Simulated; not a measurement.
# Ni2NdSi2, r2SCAN: a self-consistent calculation at fixed positions

Program: an electronic-structure code (development build), plane waves with its own PAW datasets. The cell is a slab in vacuum. It was generated, and needn't be a real material.

## Input

Lengths are in Å, energies in eV and positions fractional. Keys for the starting density, mixing and convergence are left out.

```yaml
crystal:
  lattice:
    - [3.899244, 0.0, 0.0]
    - [1.774888, 5.200499, 0.0]
    - [0.0, 0.0, 19.9277894]
  atoms:
    - { symbol: Ni, position: [0.101781, 0.797927, 0.57345997] }
    - { symbol: Ni, position: [0.631406, 0.637289, 0.46356668] }
    - { symbol: Nd, position: [0.060189, 0.994679, 0.42654004] }
    - { symbol: Si, position: [0.29716, 0.392668, 0.50483723] }
    - { symbol: Si, position: [0.48263, 0.014885, 0.53565428] }
kpoints:
  mp_grid: { grid: [5, 4, 1], shift: [0.0, 0.0, 0.0] }
magnetization:
  spin_polarized: false
scf:
  occupations: { method: fermi_dirac }
hamiltonian:
  pseudopotentials: { kind: paw }
  xc: r2scan
efield:
  axis: 3
  dipole_correction: true
  amplitude: 0.018
basis:
  ecutwfc: 500
```

## Result

- Free energy: -20308.5755 eV per cell, -4061.7151 eV per atom (its zero depends on the PAW datasets)
- Energy extrapolated to zero smearing: -20308.3532 eV per cell
- Valence electrons: 58
- k-points at the start of the run: 11
- Spin: not polarised

Electrons near each atom are the smooth valence density's integral over a sphere (radii in Å: Ni 1.38, Nd 1.40, Si 1.40). The spheres may overlap, only waves up to 11 Å⁻¹ are summed, and the values aren't ionic charges.

| Atom | Electrons |
|---|---|
| Ni 1 | 17.42 |
| Ni 2 | 17.69 |
| Nd 3 | 11.62 |
| Si 4 | 3.54 |
| Si 5 | 3.73 |

Long-wave Fourier components of the smooth valence density, as its integral over the cell times exp(-iG·r), in electrons:

| h k l | d, Å | Re | Im |
|---|---|---|---|
| 0 0 1 | 19.928 | -53.4 | -1.17 |
| 0 0 2 | 9.964 | 40.9 | 2.26 |
| 0 0 3 | 6.643 | -24.1 | -3.43 |
| 0 1 0 | 5.200 | 5.08 | 26.3 |
| 0 1 1 | 5.032 | -7.34 | -23.6 |
| 0 1 -1 | 5.032 | 0.03 | -24.9 |
| 0 0 4 | 4.982 | 6.98 | 5.00 |
| 0 1 2 | 4.610 | 5.97 | 16.8 |
| 0 1 -2 | 4.610 | -6.23 | 20.1 |
| 0 1 3 | 4.095 | -1.41 | -7.21 |
| 0 1 -3 | 4.095 | 11.3 | -13.7 |
| 0 0 5 | 3.986 | 7.00 | -7.18 |
| 1 0 0 | 3.690 | 6.98 | -2.71 |
| 1 0 1 | 3.629 | -0.13 | 5.58 |

This state isn't known to be the ground state.
